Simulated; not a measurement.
# Cs3TmF6, PBE: a self-consistent calculation at fixed positions

Program: an electronic-structure code (development build), plane waves with its own PAW datasets. The cell is a known structure type with other elements put in, then strained and with its atoms displaced. It was generated, and needn't be a real material.

## Input

Lengths are in Å, energies in eV and positions fractional. Keys for the starting density, mixing and convergence are left out.

```yaml
crystal:
  lattice:
    - [-0.006872, 4.910178, 4.93561]
    - [4.937024, 0.005871, 4.922867]
    - [4.964633, 4.925044, -0.021738]
  atoms:
    - { symbol: Cs, position: [0.490426, 0.518918, 0.50689] }
    - { symbol: Cs, position: [0.253797, 0.26701, 0.251203] }
    - { symbol: Cs, position: [0.735413, 0.755328, 0.748982] }
    - { symbol: Tm, position: [0.02128, 0.968219, 0.991218] }
    - { symbol: F, position: [0.784488, 0.214161, 0.211045] }
    - { symbol: F, position: [0.199555, 0.794156, 0.199982] }
    - { symbol: F, position: [0.188838, 0.796595, 0.786365] }
    - { symbol: F, position: [0.775977, 0.191859, 0.835521] }
    - { symbol: F, position: [0.182025, 0.236013, 0.811856] }
    - { symbol: F, position: [0.811054, 0.80732, 0.209259] }
kpoints:
  mp_grid: { grid: [3, 3, 3], shift: [0.0, 0.0, 0.5] }
magnetization:
  spin_polarized: false
scf:
  occupations: { method: fermi_dirac }
  lower_state_search: "off"
hamiltonian:
  pseudopotentials: { kind: paw }
  xc: pbe
basis:
  ecutwfc: 420
```

## Result

- Free energy: -34785.5856 eV per cell, -3478.5586 eV per atom (its zero depends on the PAW datasets)
- Energy extrapolated to zero smearing: -34785.3177 eV per cell
- Valence electrons: 92
- k-points at the start of the run: 14
- Spin: not polarised

Electrons near each atom are the smooth valence density's integral over a sphere (radii in Å: Cs 1.40, Tm 1.40, F 0.96). The spheres may overlap, only waves up to 11 Å⁻¹ are summed, and the values aren't ionic charges.

| Atom | Electrons |
|---|---|
| Cs 1 | 6.72 |
| Cs 2 | 6.67 |
| Cs 3 | 6.67 |
| Tm 4 | 22.09 |
| F 5 | 6.68 |
| F 6 | 6.78 |
| F 7 | 6.81 |
| F 8 | 6.75 |
| F 9 | 6.70 |
| F 10 | 6.81 |

Long-wave Fourier components of the smooth valence density, as its integral over the cell times exp(-iG·r), in electrons:

| h k l | d, Å | Re | Im |
|---|---|---|---|
| 0 0 1 | 5.725 | 26.5 | 0.47 |
| 1 0 0 | 5.702 | 25.2 | -2.28 |
| 1 1 1 | 5.691 | 25.9 | 2.33 |
| 0 1 0 | 5.682 | 23.4 | 4.20 |
| 0 1 1 | 4.954 | 27.3 | 1.45 |
| 1 1 0 | 4.940 | 29.3 | 4.77 |
| 1 0 1 | 4.915 | 29.5 | -0.80 |
| 1 0 -1 | 3.510 | 20.9 | -1.89 |
| 1 1 2 | 3.496 | 20.6 | -0.67 |
| 0 1 -1 | 3.487 | 21.6 | 0.41 |
| 1 2 1 | 3.486 | 19.0 | 7.22 |
| 1 -1 0 | 3.482 | 19.0 | -3.68 |
| 2 1 1 | 3.481 | 21.4 | 1.83 |
| 0 1 2 | 2.994 | 14.8 | 3.40 |

This state isn't known to be the ground state.
